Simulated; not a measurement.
# Co4Rh4As4, r2SCAN +U: a self-consistent calculation at fixed positions

Program: an electronic-structure code (development build), plane waves with its own PAW datasets. The cell matches entry 1008977 of the Crystallography Open Database, at 1.044 times its volume per atom.

## Input

Lengths are in Å, energies in eV and positions fractional. Keys for the starting density, mixing and convergence are left out.

```yaml
crystal:
  lattice:
    - [6.00405269, 0.0, 0.0]
    - [0.0, 3.80046998, 0.0]
    - [0.0, 0.0, 7.13120756]
  atoms:
    - { symbol: Co, position: [0.86, 0.25, 0.06], spin: 3.0 }
    - { symbol: Co, position: [0.64, 0.75, 0.56], spin: -3.0 }
    - { symbol: Co, position: [0.36, 0.25, 0.44], spin: 3.0 }
    - { symbol: Co, position: [0.14, 0.75, 0.94], spin: -3.0 }
    - { symbol: Rh, position: [0.97, 0.25, 0.677], spin: 1.0 }
    - { symbol: Rh, position: [0.53, 0.75, 0.177], spin: -1.0 }
    - { symbol: Rh, position: [0.47, 0.25, 0.823], spin: 1.0 }
    - { symbol: Rh, position: [0.03, 0.75, 0.323], spin: -1.0 }
    - { symbol: As, position: [0.247, 0.25, 0.121], spin: 0.0 }
    - { symbol: As, position: [0.253, 0.75, 0.621], spin: 0.0 }
    - { symbol: As, position: [0.747, 0.25, 0.379], spin: 0.0 }
    - { symbol: As, position: [0.753, 0.75, 0.879], spin: 0.0 }
kpoints:
  mp_grid: { grid: [3, 5, 3], shift: [0.0, 0.5, 0.5] }
magnetization:
  spin_polarized: true
scf:
  occupations: { method: fermi_dirac, width: 0.0315 }
hamiltonian:
  pseudopotentials: { kind: paw }
  xc: r2scan
  hubbard:
    projectors: atomic
    sites:
      - { species: Co, l: d, u_eff: 5.85 }
      - { species: Rh, l: d, u_eff: 0.59 }
basis:
  ecutwfc: 500
```

## Result

- Free energy: -65637.4459 eV per cell, -5469.7872 eV per atom (its zero depends on the PAW datasets)
- Energy extrapolated to zero smearing: -65637.4331 eV per cell
- Valence electrons: 196
- k-points at the start of the run: 12
- Spin: collinear
- Total spin moment of the cell: about 0.0 μB

Electrons near each atom are the smooth valence density's integral over a sphere (radii in Å: Co 1.39, Rh 1.40, As 1.40). The spheres may overlap, only waves up to 11 Å⁻¹ are summed, and the values aren't ionic charges. The spin moments are the program's own, from other spheres that don't overlap.

| Atom | Electrons | Spin moment, μB |
|---|---|---|
| Co 1 | 16.88 | 1.85 |
| Co 2 | 16.88 | -1.85 |
| Co 3 | 16.88 | 1.85 |
| Co 4 | 16.88 | -1.85 |
| Rh 5 | 16.36 | 0.03 |
| Rh 6 | 16.36 | -0.03 |
| Rh 7 | 16.36 | 0.03 |
| Rh 8 | 16.36 | -0.03 |
| As 9 | 14.56 | -0.01 |
| As 10 | 14.56 | 0.01 |
| As 11 | 14.56 | -0.01 |
| As 12 | 14.56 | 0.01 |

Long-wave Fourier components of the smooth valence density, as its integral over the cell times exp(-iG·r), in electrons:

| h k l | d, Å | Re | Im |
|---|---|---|---|
| 1 0 1 | 4.593 | 11.5 | 0.00 |
| 1 0 -1 | 4.593 | 11.5 | 0.00 |
| 0 0 2 | 3.566 | 12.2 | 0.00 |
| 0 1 1 | 3.354 | -7.07 | 0.00 |
| 0 1 -1 | 3.354 | 7.07 | 0.00 |
| 1 0 2 | 3.066 | -7.25 | 0.00 |
| 1 0 -2 | 3.066 | 7.25 | 0.00 |
| 2 0 0 | 3.002 | -9.35 | 0.00 |
| 1 1 1 | 2.928 | 3.50 | 0.00 |
| 1 1 -1 | 2.928 | 3.50 | 0.00 |
| 1 -1 1 | 2.928 | -3.50 | 0.00 |
| 1 -1 -1 | 2.928 | -3.50 | 0.00 |
| 2 0 1 | 2.767 | 3.21 | 0.00 |
| 2 0 -1 | 2.767 | -3.21 | 0.00 |

This state isn't known to be the ground state.
